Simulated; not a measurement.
# Br2YCuO8, PBE: a self-consistent calculation at fixed positions

Program: an electronic-structure code (development build), plane waves with its own PAW datasets. The cell is a known structure type with other elements put in, then strained and with its atoms displaced. It was generated, and needn't be a real material.

## Input

Lengths are in Å, energies in eV and positions fractional. Keys for the starting density, mixing and convergence are left out.

```yaml
crystal:
  lattice:
    - [6.351811, -0.144761, -0.04438]
    - [-2.533398, 6.133757, -0.107256]
    - [-0.247685, -2.426315, 4.860572]
  atoms:
    - { symbol: Br, position: [0.019208, 0.605712, 0.391768] }
    - { symbol: Br, position: [0.39652, 0.587988, 0.877179] }
    - { symbol: "Y", position: [0.764566, 0.102102, 0.72414] }
    - { symbol: Cu, position: [0.16166, 0.076751, 0.133007] }
    - { symbol: O, position: [0.904769, 0.811324, 0.557853] }
    - { symbol: O, position: [0.799678, 0.368182, 0.076057] }
    - { symbol: O, position: [0.376178, 0.769649, 0.669002] }
    - { symbol: O, position: [0.258197, 0.381863, 0.097404] }
    - { symbol: O, position: [0.04391, 0.380491, 0.558976] }
    - { symbol: O, position: [0.242776, 0.83191, 0.219957] }
    - { symbol: O, position: [0.538135, 0.369841, 0.656079] }
    - { symbol: O, position: [0.665735, 0.854176, 0.083898] }
kpoints:
  mp_grid: { grid: [3, 4, 4], shift: [0.0, 0.0, 0.0] }
magnetization:
  spin_polarized: false
scf:
  occupations: { method: fermi_dirac }
  lower_state_search: "off"
hamiltonian:
  pseudopotentials: { kind: paw }
  xc: pbe
basis:
  ecutwfc: 420
```

## Result

- Free energy: -20561.1010 eV per cell, -1713.4251 eV per atom (its zero depends on the PAW datasets)
- Energy extrapolated to zero smearing: -20560.9353 eV per cell
- Valence electrons: 92
- k-points at the start of the run: 26
- Spin: not polarised

Electrons near each atom are the smooth valence density's integral over a sphere (radii in Å: Br 1.40, Y 1.40, Cu 1.40, O 0.95). The spheres may overlap, only waves up to 11 Å⁻¹ are summed, and the values aren't ionic charges.

| Atom | Electrons |
|---|---|
| Br 1 | 6.79 |
| Br 2 | 6.51 |
| Y 3 | 8.94 |
| Cu 4 | 18.10 |
| O 5 | 5.65 |
| O 6 | 5.76 |
| O 7 | 5.52 |
| O 8 | 5.46 |
| O 9 | 5.49 |
| O 10 | 5.41 |
| O 11 | 5.38 |
| O 12 | 5.58 |

Long-wave Fourier components of the smooth valence density, as its integral over the cell times exp(-iG·r), in electrons:

| h k l | d, Å | Re | Im |
|---|---|---|---|
| 1 0 0 | 5.636 | 10.2 | -12.1 |
| 0 1 0 | 5.376 | 6.80 | -3.10 |
| 1 -1 0 | 5.292 | 4.58 | 4.18 |
| 0 1 -1 | 4.891 | 9.48 | 0.34 |
| 0 0 1 | 4.808 | 8.95 | -5.10 |
| 1 0 -1 | 4.207 | 12.9 | 4.96 |
| 1 -1 1 | 4.044 | -2.30 | -6.62 |
| 1 1 -1 | 3.421 | 17.2 | -24.1 |
| 1 0 1 | 3.279 | -18.9 | -19.7 |
| 1 1 0 | 3.220 | 6.06 | -9.21 |
| 1 -1 -1 | 3.215 | 22.2 | 8.77 |
| 1 -2 1 | 3.186 | 12.1 | -12.2 |
| 2 -1 0 | 3.166 | -3.25 | -16.3 |
| 1 -2 0 | 3.027 | 12.9 | 1.72 |

This state isn't known to be the ground state.
